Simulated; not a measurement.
# TlBr, PBE: a self-consistent calculation at fixed positions

Program: an electronic-structure code (development build), plane waves with its own PAW datasets. The cell is strained, with displaced atoms. It was generated, and needn't be a real material.

## Input

Lengths are in Å, energies in eV and positions fractional. Keys for the starting density, mixing and convergence are left out.

```yaml
crystal:
  lattice:
    - [4.000272, 0.004614, -0.002582]
    - [0.004614, 3.992873, -0.008893]
    - [-0.002582, -0.008893, 4.000172]
  atoms:
    - { symbol: Tl, position: [0.010852, 0.002436, 0.95993] }
    - { symbol: Br, position: [0.490468, 0.489476, 0.499308] }
kpoints:
  mp_grid: { grid: [5, 5, 5], shift: [0.0, 0.0, 0.5] }
magnetization:
  spin_polarized: false
scf:
  occupations: { method: fermi_dirac }
  lower_state_search: "off"
hamiltonian:
  pseudopotentials: { kind: paw }
  xc: pbe
basis:
  ecutwfc: 420
```

## Result

- Free energy: -14228.9948 eV per cell, -7114.4974 eV per atom (its zero depends on the PAW datasets)
- Energy extrapolated to zero smearing: -14228.9948 eV per cell
- Valence electrons: 20
- k-points at the start of the run: 63
- Spin: not polarised

Electrons near each atom are the smooth valence density's integral over a sphere (radii in Å: Tl 1.40, Br 1.40). The spheres may overlap, only waves up to 11 Å⁻¹ are summed, and the values aren't ionic charges.

| Atom | Electrons |
|---|---|
| Tl 1 | 11.12 |
| Br 2 | 6.03 |

Long-wave Fourier components of the smooth valence density, as its integral over the cell times exp(-iG·r), in electrons:

| h k l | d, Å | Re | Im |
|---|---|---|---|
| 1 0 0 | 4.000 | 4.46 | -0.86 |
| 0 0 1 | 4.000 | 4.19 | 2.17 |
| 0 1 0 | 3.993 | 4.47 | -0.42 |
| 0 1 -1 | 2.832 | 8.82 | -1.54 |
| 1 0 -1 | 2.830 | 8.71 | -1.88 |
| 1 1 0 | 2.829 | 8.99 | -0.21 |
| 1 0 1 | 2.827 | 8.91 | 1.34 |
| 1 -1 0 | 2.823 | 8.99 | -0.35 |
| 0 1 1 | 2.820 | 8.81 | 1.68 |
| 1 1 -1 | 2.314 | 3.31 | -1.80 |
| 1 -1 1 | 2.309 | 3.47 | 0.98 |
| 1 1 1 | 2.305 | 3.50 | 0.65 |
| 1 -1 -1 | 2.304 | 3.33 | -1.47 |
| 2 0 0 | 2.000 | 4.53 | -0.43 |

This state isn't known to be the ground state.
